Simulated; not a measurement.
# Zr4Cr8, r2SCAN: a self-consistent calculation at fixed positions

Program: an electronic-structure code (development build), plane waves with its own PAW datasets. The cell is disordered. It was generated, and needn't be a real material.

## Input

Lengths are in Å, energies in eV and positions fractional. Keys for the starting density, mixing and convergence are left out.

```yaml
crystal:
  lattice:
    - [6.383937, -0.422361, 0.38386]
    - [-1.114533, 6.676024, 0.548931]
    - [0.480938, -0.059121, 5.004468]
  atoms:
    - { symbol: Zr, position: [0.243886, 0.521748, 0.731089] }
    - { symbol: Zr, position: [0.793451, 0.671375, 0.10493] }
    - { symbol: Zr, position: [0.84136, 0.54109, 0.600455] }
    - { symbol: Zr, position: [0.649504, 0.014535, 0.272895] }
    - { symbol: Cr, position: [0.970535, 0.349318, 0.177645] }
    - { symbol: Cr, position: [0.593199, 0.801619, 0.742506] }
    - { symbol: Cr, position: [0.287758, 0.817745, 0.106331] }
    - { symbol: Cr, position: [0.238986, 0.160889, 0.984065] }
    - { symbol: Cr, position: [0.482665, 0.274411, 0.546236] }
    - { symbol: Cr, position: [0.759319, 0.156207, 0.760925] }
    - { symbol: Cr, position: [0.105141, 0.132424, 0.491297] }
    - { symbol: Cr, position: [0.365386, 0.482464, 0.207972] }
kpoints:
  mp_grid: { grid: [3, 3, 4], shift: [0.5, 0.0, 0.5] }
magnetization:
  spin_polarized: false
scf:
  occupations: { method: fermi_dirac }
  lower_state_search: "off"
hamiltonian:
  pseudopotentials: { kind: paw }
  xc: r2scan
basis:
  ecutwfc: 500
```

## Result

- Free energy: -43827.3588 eV per cell, -3652.2799 eV per atom (its zero depends on the PAW datasets)
- Energy extrapolated to zero smearing: -43827.0955 eV per cell
- Valence electrons: 160
- k-points at the start of the run: 18
- Spin: not polarised

Electrons near each atom are the smooth valence density's integral over a sphere (radii in Å: Zr 1.40, Cr 1.40). The spheres may overlap, only waves up to 11 Å⁻¹ are summed, and the values aren't ionic charges.

| Atom | Electrons |
|---|---|
| Zr 1 | 10.35 |
| Zr 2 | 10.32 |
| Zr 3 | 10.41 |
| Zr 4 | 10.30 |
| Cr 5 | 13.64 |
| Cr 6 | 13.63 |
| Cr 7 | 13.32 |
| Cr 8 | 13.47 |
| Cr 9 | 13.72 |
| Cr 10 | 13.57 |
| Cr 11 | 13.35 |
| Cr 12 | 13.62 |

Long-wave Fourier components of the smooth valence density, as the integral over the cell of the density times exp(-iG·r), in electrons:

| h k l | d, Å | Re | Im |
|---|---|---|---|
| 0 1 0 | 6.591 | -4.90 | -19.5 |
| 1 0 0 | 6.154 | -7.86 | -5.44 |
| 1 -1 0 | 5.141 | 3.60 | 18.7 |
| 0 0 1 | 4.946 | 4.00 | -1.95 |
| 1 0 1 | 4.227 | -11.3 | -19.0 |
| 0 1 1 | 4.142 | 1.74 | 21.1 |
| 1 1 0 | 4.049 | -13.3 | -7.88 |
| 0 1 -1 | 3.793 | 0.51 | 9.80 |
| 1 -1 1 | 3.701 | -8.66 | 6.78 |
| 1 0 -1 | 3.567 | 16.5 | -4.05 |
| 1 -1 -1 | 3.442 | -5.50 | 6.09 |
| 1 1 1 | 3.431 | -8.38 | -12.4 |
| 0 2 0 | 3.296 | -11.7 | -11.5 |
| 1 -2 0 | 3.239 | -0.22 | 9.89 |

This state isn't known to be the ground state. Spin polarisation was switched off, and a magnetic state may lie much lower.
